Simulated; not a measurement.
# Ag2Al2O4, HSE06: a self-consistent calculation at fixed positions

Program: an electronic-structure code (development build), plane waves with its own PAW datasets. The cell matches entry 1509222 of the Crystallography Open Database, at 0.997 times its volume per atom.

## Input

Lengths are in Å, energies in eV and positions fractional. Keys for the starting density, mixing and convergence are left out.

```yaml
crystal:
  lattice:
    - [2.860257, 0.0, 0.0]
    - [-1.430128, 2.477058, 0.0]
    - [0.0, 0.0, 11.238349]
  atoms:
    - { symbol: Ag, position: [0.3333, 0.6667, 0.25] }
    - { symbol: Ag, position: [0.6666, 0.3333, 0.75] }
    - { symbol: Al, position: [0.0, 0.0, 0.0] }
    - { symbol: Al, position: [0.0, 0.0, 0.5] }
    - { symbol: O, position: [0.3333, 0.6667, 0.0765] }
    - { symbol: O, position: [0.6666, 0.3333, 0.5765] }
    - { symbol: O, position: [0.3333, 0.6667, 0.4235] }
    - { symbol: O, position: [0.6667, 0.3334, 0.9235] }
kpoints:
  mp_grid: { grid: [5, 5, 1], shift: [0, 0, 0] }
magnetization:
  spin_polarized: false
scf:
  occupations: { method: fermi_dirac }
hamiltonian:
  pseudopotentials: { kind: paw }
  xc: hse06
basis:
  ecutwfc: 420
```

## Result

The hybrid ran on the mesh above. Its free energy and density were then corrected to a 7×7×2 mesh, by adding the change that a PBE run showed between the two meshes.

- Free energy: -18537.0395 eV per cell, -2317.1299 eV per atom (its zero depends on the PAW datasets)
- Valence electrons: 68
- k-points at the start of the run: 13
- Spin: not polarised

Electrons near each atom are the smooth valence density's integral over a sphere (radii in Å: Ag 1.40, Al 1.40, O 0.95). The spheres may overlap, only waves up to 11 Å⁻¹ are summed, and the values aren't ionic charges.

| Atom | Electrons |
|---|---|
| Ag 1 | 18.58 |
| Ag 2 | 18.58 |
| Al 3 | 4.46 |
| Al 4 | 4.46 |
| O 5 | 5.98 |
| O 6 | 5.98 |
| O 7 | 5.98 |
| O 8 | 5.98 |

Long-wave Fourier components of the smooth valence density, as the integral over the cell of the density times exp(-iG·r), in electrons:

| h k l | d, Å | Re | Im |
|---|---|---|---|
| 0 0 2 | 5.619 | -17.0 | 0.00 |
| 0 0 4 | 2.810 | 19.1 | 0.00 |
| 0 1 0 | 2.477 | -18.3 | 0.00 |
| 1 0 0 | 2.477 | -18.3 | 0.00 |
| 1 -1 0 | 2.477 | -18.4 | -0.01 |
| 0 1 1 | 2.419 | 24.3 | 0.00 |
| 0 1 -1 | 2.419 | -24.3 | 0.00 |
| 1 0 1 | 2.419 | -24.3 | -0.01 |
| 1 0 -1 | 2.419 | 24.3 | 0.01 |
| 1 -1 1 | 2.419 | 24.3 | 0.01 |
| 1 -1 -1 | 2.419 | -24.3 | -0.01 |
| 0 1 2 | 2.267 | 5.70 | 0.00 |
| 0 1 -2 | 2.267 | 5.70 | 0.00 |
| 1 0 2 | 2.267 | 5.70 | 0.00 |

This state isn't known to be the ground state.
